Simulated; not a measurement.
# Cu2I2, PBE: a self-consistent calculation at fixed positions

Program: an electronic-structure code (development build), plane waves with its own PAW datasets. The cell is strained, with displaced atoms. It was generated, and needn't be a real material.

## Input

Lengths are in Å, energies in eV and positions fractional. Keys for the starting density, mixing and convergence are left out.

```yaml
crystal:
  lattice:
    - [-3.056556, 6.176577, 3.036817]
    - [3.034572, 0.015362, 2.98411]
    - [3.060022, 3.095066, -0.010089]
  atoms:
    - { symbol: Cu, position: [0.121107, 0.410276, 0.165046] }
    - { symbol: Cu, position: [0.626245, 0.849918, 0.243418] }
    - { symbol: I, position: [0.988767, 0.018824, 0.943483] }
    - { symbol: I, position: [0.504558, 0.481065, 0.080755] }
kpoints:
  mp_grid: { grid: [3, 5, 5], shift: [0.5, 0.5, 0.5] }
magnetization:
  spin_polarized: false
scf:
  occupations: { method: fermi_dirac, width: 0.0306 }
  lower_state_search: "off"
hamiltonian:
  pseudopotentials: { kind: paw }
  xc: pbe
basis:
  ecutwfc: 420
```

## Result

- Free energy: -28276.3306 eV per cell, -7069.0826 eV per atom (its zero depends on the PAW datasets)
- Energy extrapolated to zero smearing: -28276.3306 eV per cell
- Valence electrons: 72
- k-points at the start of the run: 38
- Spin: not polarised

Electrons near each atom are the smooth valence density's integral over a sphere (radii in Å: Cu 1.40, I 1.40). The spheres may overlap, only waves up to 11 Å⁻¹ are summed, and the values aren't ionic charges.

| Atom | Electrons |
|---|---|
| Cu 1 | 18.34 |
| Cu 2 | 18.61 |
| I 3 | 15.18 |
| I 4 | 15.19 |

Long-wave Fourier components of the smooth valence density, as its integral over the cell times exp(-iG·r), in electrons:

| h k l | d, Å | Re | Im |
|---|---|---|---|
| 1 0 0 | 7.067 | 0.36 | 1.92 |
| 1 0 1 | 3.714 | 7.82 | 7.08 |
| 0 1 1 | 3.674 | -0.34 | 5.70 |
| 0 1 0 | 3.617 | -4.06 | 1.57 |
| 2 0 0 | 3.534 | 23.3 | -30.1 |
| 0 0 1 | 3.532 | 29.3 | -30.5 |
| 1 1 1 | 3.516 | 13.2 | 28.7 |
| 1 -1 0 | 3.492 | 21.2 | 30.8 |
| 2 0 1 | 3.088 | -9.23 | -9.18 |
| 1 -1 -1 | 3.053 | -8.77 | 9.13 |
| 1 1 0 | 3.002 | -8.57 | 1.09 |
| 2 -1 0 | 2.800 | -4.81 | 8.30 |
| 2 1 1 | 2.798 | -1.92 | 8.80 |
| 1 0 -1 | 2.796 | 3.81 | -12.6 |

This state isn't known to be the ground state.
